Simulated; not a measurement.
# O8Dy2Cr2, r2SCAN: a self-consistent calculation at fixed positions

Program: an electronic-structure code (development build), plane waves with its own PAW datasets. The cell is strained, with displaced atoms. It was generated, and needn't be a real material. It carries a charge of -2 e.

## Input

Lengths are in Å, energies in eV and positions fractional. Keys for the starting density, mixing and convergence are left out.

```yaml
crystal:
  lattice:
    - [-3.793504, 3.55719, 3.247863]
    - [3.576081, -3.592954, 3.039639]
    - [3.819523, 3.619188, -3.288455]
  atoms:
    - { symbol: O, position: [0.782131, 0.339168, 0.057013] }
    - { symbol: O, position: [0.791023, 0.725109, 0.440487] }
    - { symbol: O, position: [0.214826, 0.269943, 0.548186] }
    - { symbol: O, position: [0.216353, 0.66532, 0.947273] }
    - { symbol: Dy, position: [0.13693, 0.884757, 0.249222] }
    - { symbol: Dy, position: [0.872703, 0.124486, 0.747946] }
    - { symbol: O, position: [0.628772, 0.191973, 0.450171] }
    - { symbol: O, position: [0.228566, 0.181888, 0.047364] }
    - { symbol: O, position: [0.36055, 0.820187, 0.557682] }
    - { symbol: O, position: [0.764127, 0.808432, 0.943233] }
    - { symbol: Cr, position: [0.62903, 0.38068, 0.244068] }
    - { symbol: Cr, position: [0.381241, 0.617767, 0.760922] }
kpoints:
  mp_grid: { grid: [4, 4, 4], shift: [0.0, 0.5, 0.5] }
magnetization:
  spin_polarized: false
scf:
  occupations: { method: fermi_dirac }
  lower_state_search: standard
hamiltonian:
  pseudopotentials: { kind: paw }
  xc: r2scan
total_charge: -2
basis:
  ecutwfc: 500
```

## Result

- Free energy: -32532.0427 eV per cell, -2711.0036 eV per atom (its zero depends on the PAW datasets)
- Energy extrapolated to zero smearing: -32531.6710 eV per cell
- Valence electrons: 118
- k-points at the start of the run: 32
- Spin: not polarised

Electrons near each atom are the smooth valence density's integral over a sphere (radii in Å: O 0.95, Dy 1.40, Cr 1.40). The spheres may overlap, only waves up to 11 Å⁻¹ are summed, and the values aren't ionic charges.

| Atom | Electrons |
|---|---|
| O 1 | 5.73 |
| O 2 | 5.80 |
| O 3 | 5.78 |
| O 4 | 5.72 |
| Dy 5 | 18.08 |
| Dy 6 | 18.02 |
| O 7 | 5.73 |
| O 8 | 5.74 |
| O 9 | 5.70 |
| O 10 | 5.76 |
| Cr 11 | 15.22 |
| Cr 12 | 14.99 |

Long-wave Fourier components of the smooth valence density, as the integral over the cell of the density times exp(-iG·r), in electrons:

| h k l | d, Å | Re | Im |
|---|---|---|---|
| 0 0 1 | 5.163 | 1.14 | 0.05 |
| 1 -1 0 | 5.129 | 0.61 | -1.43 |
| 1 0 -1 | 4.951 | 8.16 | -0.15 |
| 0 1 -1 | 4.750 | -5.14 | 1.19 |
| 1 0 0 | 4.699 | 4.04 | -0.45 |
| 0 1 0 | 4.629 | 7.77 | -0.73 |
| 1 -1 -1 | 3.691 | 54.2 | 0.15 |
| 1 -1 1 | 3.588 | -52.1 | 1.32 |
| 1 1 -1 | 3.138 | 7.60 | -0.71 |
| 1 0 -2 | 2.997 | 3.24 | -0.25 |
| 2 -1 -1 | 2.971 | -3.84 | 0.06 |
| 0 1 -2 | 2.924 | 7.76 | 0.88 |
| 2 -1 0 | 2.887 | 6.07 | 0.28 |
| 1 -2 1 | 2.841 | 8.04 | -1.65 |

This state isn't known to be the ground state. Spin polarisation was switched off, and a magnetic state may lie much lower.
